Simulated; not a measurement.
# HO, a composed functional: a self-consistent calculation at fixed positions

Program: an electronic-structure code (development build), plane waves with its own PAW datasets. The system is an isolated atom, molecule or cluster in a periodic box.

## Input

Lengths are in Å, energies in eV and positions fractional. Keys for the starting density, mixing and convergence are left out.

```yaml
crystal:
  lattice:
    - [9.936882, 0.0, 0.0]
    - [0.0, 9.871138, 0.0]
    - [0.0, 0.0, 10.476415]
  atoms:
    - { symbol: H, position: [0.521209841, 0.507496286, 0.544734816], spin: 1.0 }
    - { symbol: O, position: [0.478790159, 0.492503714, 0.455265184], spin: 0.0 }
kpoints:
  mp_grid: { grid: [1, 1, 1], shift: [0.0, 0.0, 0.0] }
magnetization:
  spin_polarized: true
scf:
  occupations: { method: gaussian, width: 0.0121 }
hamiltonian:
  pseudopotentials: { kind: paw }
  xc:
    exchange: { pbe: { weight: 1.0, kappa: 0.998, mu: 0.2483 } }
    correlation: pbesol
basis:
  ecutwfc: 420
```

## Result

- Free energy: -584.8158 eV per cell, -292.4079 eV per atom (its zero depends on the PAW datasets)
- Energy extrapolated to zero smearing: -584.8158 eV per cell
- Valence electrons: 7
- k-points at the start of the run: 1
- Spin: collinear
- Total spin moment of the cell: about 1.0 μB

Electrons near each atom are the smooth valence density's integral over a sphere (radii in Å: H 0.66, O 0.95). The spheres may overlap, only waves up to 11 Å⁻¹ are summed, and the values aren't ionic charges. The spin moments are the program's own, from other spheres that don't overlap.

| Atom | Electrons | Spin moment, μB |
|---|---|---|
| H 1 | 0.89 | -0.01 |
| O 2 | 5.42 | 0.37 |

Long-wave Fourier components of the smooth valence density, as its integral over the cell times exp(-iG·r), in electrons:

| h k l | d, Å | Re | Im |
|---|---|---|---|
| 0 0 1 | 10.476 | -6.51 | -1.52 |
| 1 0 0 | 9.937 | -6.67 | -0.72 |
| 0 1 0 | 9.871 | -6.76 | -0.26 |
| 1 0 1 | 7.210 | 5.99 | 2.12 |
| 1 0 -1 | 7.210 | 6.42 | -0.77 |
| 0 1 1 | 7.184 | 6.20 | 1.70 |
| 0 1 -1 | 7.184 | 6.38 | -1.23 |
| 1 1 0 | 7.003 | 6.41 | 0.94 |
| 1 -1 0 | 7.003 | 6.47 | 0.45 |
| 1 1 1 | 5.822 | -5.67 | -2.27 |
| 1 1 -1 | 5.822 | -6.27 | 0.51 |
| 1 -1 1 | 5.822 | -5.91 | -1.83 |
| 1 -1 -1 | 5.822 | -6.14 | 0.98 |
| 0 0 2 | 5.238 | 5.22 | 2.64 |

This state isn't known to be the ground state.
